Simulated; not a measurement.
# Co3Ta, PBEsol: a self-consistent calculation at fixed positions

Program: an electronic-structure code (development build), plane waves with its own PAW datasets. The cell is strained, with displaced atoms. It was generated, and needn't be a real material.

## Input

Lengths are in Å, energies in eV and positions fractional. Keys for the starting density, mixing and convergence are left out.

```yaml
crystal:
  lattice:
    - [3.742482, -0.012398, -0.009634]
    - [-0.012398, 3.720068, -0.03154]
    - [-0.009634, -0.03154, 3.720184]
  atoms:
    - { symbol: Co, position: [0.970353, 0.452913, 0.50047] }
    - { symbol: Co, position: [0.54444, 0.038653, 0.482189] }
    - { symbol: Co, position: [0.487504, 0.465119, 0.996088] }
    - { symbol: Ta, position: [0.974218, 0.948415, 0.064201] }
kpoints:
  mp_grid: { grid: [5, 5, 5], shift: [0.5, 0.5, 0.5] }
magnetization:
  spin_polarized: false
scf:
  occupations: { method: fermi_dirac }
  lower_state_search: "off"
hamiltonian:
  pseudopotentials: { kind: paw }
  xc: pbesol
basis:
  ecutwfc: 420
```

## Result

- Free energy: -25085.3055 eV per cell, -6271.3264 eV per atom (its zero depends on the PAW datasets)
- Energy extrapolated to zero smearing: -25085.2078 eV per cell
- Valence electrons: 64
- k-points at the start of the run: 63
- Spin: not polarised

Electrons near each atom are the smooth valence density's integral over a sphere (radii in Å: Co 1.39, Ta 1.40). The spheres may overlap, only waves up to 11 Å⁻¹ are summed, and the values aren't ionic charges.

| Atom | Electrons |
|---|---|
| Co 1 | 17.11 |
| Co 2 | 17.22 |
| Co 3 | 16.94 |
| Ta 4 | 11.46 |

Long-wave Fourier components of the smooth valence density, as its integral over the cell times exp(-iG·r), in electrons:

| h k l | d, Å | Re | Im |
|---|---|---|---|
| 1 0 0 | 3.742 | -5.49 | 6.68 |
| 0 0 1 | 3.720 | -6.31 | -4.43 |
| 0 1 0 | 3.720 | -5.64 | -7.81 |
| 0 1 -1 | 2.653 | -7.17 | 9.01 |
| 1 -1 0 | 2.647 | -6.30 | -0.78 |
| 1 0 -1 | 2.645 | -7.75 | -4.34 |
| 1 0 1 | 2.631 | -6.25 | -6.64 |
| 1 1 0 | 2.629 | -4.45 | 6.44 |
| 0 1 1 | 2.608 | -6.28 | 1.61 |
| 1 -1 1 | 2.165 | 33.7 | -3.71 |
| 1 1 -1 | 2.163 | 29.4 | 4.52 |
| 1 -1 -1 | 2.148 | 33.8 | -3.33 |
| 1 1 1 | 2.131 | 31.5 | 4.13 |
| 2 0 0 | 1.871 | 27.6 | 0.85 |

This state isn't known to be the ground state.
